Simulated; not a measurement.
# PLiS4Zn, r2SCAN: a self-consistent calculation at fixed positions

Program: an electronic-structure code (development build), plane waves with its own PAW datasets. The cell is a known structure type with other elements put in, at an estimated volume, with no exact symmetry. It was generated, and needn't be a real material.

## Input

Lengths are in Å, energies in eV and positions fractional. Keys for the starting density, mixing and convergence are left out.

```yaml
crystal:
  lattice:
    - [-0.00719595, 5.65778727, 0.00883752]
    - [5.66835689, -0.00719595, -0.00263335]
    - [2.83262539, 2.81843164, -4.39655722]
  atoms:
    - { symbol: P, position: [0.733831, 0.253556, 0.469464] }
    - { symbol: Li, position: [0.527374, 0.510749, 0.971528] }
    - { symbol: S, position: [0.4161, 0.9506, 0.725972] }
    - { symbol: S, position: [0.103878, 0.146176, 0.232897] }
    - { symbol: S, position: [0.865961, 0.332741, 0.755591] }
    - { symbol: S, position: [0.649868, 0.575761, 0.255604] }
    - { symbol: Zn, position: [0.009213, 0.009054, 0.993943] }
kpoints:
  mp_grid: { grid: [4, 4, 4], shift: [0.0, 0.0, 0.5] }
magnetization:
  spin_polarized: false
scf:
  occupations: { method: fermi_dirac, width: 0.0525 }
  lower_state_search: "off"
hamiltonian:
  pseudopotentials: { kind: paw }
  xc: r2scan
basis:
  ecutwfc: 500
```

## Result

- Free energy: -7917.1013 eV per cell, -1131.0145 eV per atom (its zero depends on the PAW datasets)
- Energy extrapolated to zero smearing: -7917.1013 eV per cell
- Valence electrons: 44
- k-points at the start of the run: 32
- Spin: not polarised

Electrons near each atom are the smooth valence density's integral over a sphere (radii in Å: P 1.39, Li 1.40, S 1.32, Zn 1.40). The spheres may overlap, only waves up to 11 Å⁻¹ are summed, and the values aren't ionic charges.

| Atom | Electrons |
|---|---|
| P 1 | 5.75 |
| Li 2 | 3.04 |
| S 3 | 5.80 |
| S 4 | 5.46 |
| S 5 | 5.41 |
| S 6 | 5.70 |
| Zn 7 | 11.78 |

Long-wave Fourier components of the smooth valence density, as the integral over the cell of the density times exp(-iG·r), in electrons:

| h k l | d, Å | Re | Im |
|---|---|---|---|
| 0 1 1 | 4.767 | 8.04 | 4.91 |
| 1 0 0 | 4.766 | 7.58 | 4.84 |
| 0 1 0 | 4.763 | 8.44 | -7.53 |
| 1 0 1 | 4.752 | 9.57 | -4.76 |
| 0 0 1 | 4.400 | 8.92 | 0.27 |
| 1 -1 0 | 4.010 | 8.68 | -1.31 |
| 1 1 1 | 3.999 | 8.42 | -3.47 |
| 1 -1 -1 | 2.968 | 12.7 | 9.18 |
| 1 1 0 | 2.962 | 11.1 | -10.6 |
| 1 -1 1 | 2.959 | 11.6 | -8.58 |
| 1 1 2 | 2.957 | 11.3 | 10.6 |
| 0 2 1 | 2.834 | 3.35 | -0.72 |
| 2 0 1 | 2.829 | 2.20 | 0.30 |
| 1 0 -1 | 2.607 | 6.58 | -0.27 |

This state isn't known to be the ground state.
